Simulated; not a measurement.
# K2PtCl5Se, PBE: a self-consistent calculation at fixed positions

Program: an electronic-structure code (development build), plane waves with its own PAW datasets. The cell is a crystal's, with a point defect. It was generated, and needn't be a real material.

## Input

Lengths are in Å, energies in eV and positions fractional. Keys for the starting density, mixing and convergence are left out.

```yaml
crystal:
  lattice:
    - [0.092945, 5.039851, 4.594579]
    - [4.841165, 0.024369, 4.663155]
    - [4.880645, 5.147908, -0.015111]
  atoms:
    - { symbol: K, position: [0.243879, 0.241891, 0.252778] }
    - { symbol: K, position: [0.750162, 0.735942, 0.749319] }
    - { symbol: Pt, position: [0.98446, 0.99021, 0.012417] }
    - { symbol: Cl, position: [0.771282, 0.247226, 0.223418] }
    - { symbol: Cl, position: [0.248483, 0.747047, 0.234835] }
    - { symbol: Cl, position: [0.245784, 0.761918, 0.751218] }
    - { symbol: Se, position: [0.764419, 0.229224, 0.757848] }
    - { symbol: Cl, position: [0.21639, 0.246059, 0.773644] }
    - { symbol: Cl, position: [0.755427, 0.744998, 0.253912] }
kpoints:
  mp_grid: { grid: [4, 3, 3], shift: [0.0, 0.0, 0.5] }
magnetization:
  spin_polarized: true
scf:
  occupations: { method: fermi_dirac, width: 0.0201 }
hamiltonian:
  pseudopotentials: { kind: paw }
  xc: pbe
total_charge: -1
basis:
  ecutwfc: 420
```

## Result

- Free energy: -26468.4363 eV per cell, -2940.9374 eV per atom (its zero depends on the PAW datasets)
- Energy extrapolated to zero smearing: -26468.4363 eV per cell
- Valence electrons: 88
- k-points at the start of the run: 19
- Spin: collinear, with every site's spin moment under 0.01 μB

Electrons near each atom are the smooth valence density's integral over a sphere (radii in Å: K 1.40, Pt 1.40, Cl 1.28, Se 1.40). The spheres may overlap, only waves up to 11 Å⁻¹ are summed, and the values aren't ionic charges.

| Atom | Electrons |
|---|---|
| K 1 | 7.84 |
| K 2 | 7.83 |
| Pt 3 | 17.39 |
| Cl 4 | 6.32 |
| Cl 5 | 6.27 |
| Cl 6 | 6.27 |
| Se 7 | 15.10 |
| Cl 8 | 6.33 |
| Cl 9 | 6.38 |

Long-wave Fourier components of the smooth valence density, as its integral over the cell times exp(-iG·r), in electrons:

| h k l | d, Å | Re | Im |
|---|---|---|---|
| 0 0 1 | 5.638 | 18.1 | 7.35 |
| 1 1 1 | 5.619 | 17.5 | 9.78 |
| 0 1 0 | 5.587 | 17.2 | -7.45 |
| 1 0 0 | 5.480 | 19.0 | 9.90 |
| 1 0 1 | 5.080 | 3.34 | 1.81 |
| 0 1 1 | 4.813 | 19.8 | -0.55 |
| 1 1 0 | 4.636 | 19.5 | -0.32 |
| 1 1 2 | 3.542 | 7.37 | -0.42 |
| 0 1 -1 | 3.454 | 7.10 | -1.16 |
| 1 -1 0 | 3.448 | 7.28 | 3.26 |
| 2 1 1 | 3.395 | 6.95 | 2.50 |
| 1 2 1 | 3.358 | 21.9 | 5.12 |
| 1 0 -1 | 3.320 | 22.3 | 1.20 |
| 1 0 2 | 3.055 | 8.82 | -8.00 |

This state isn't known to be the ground state.
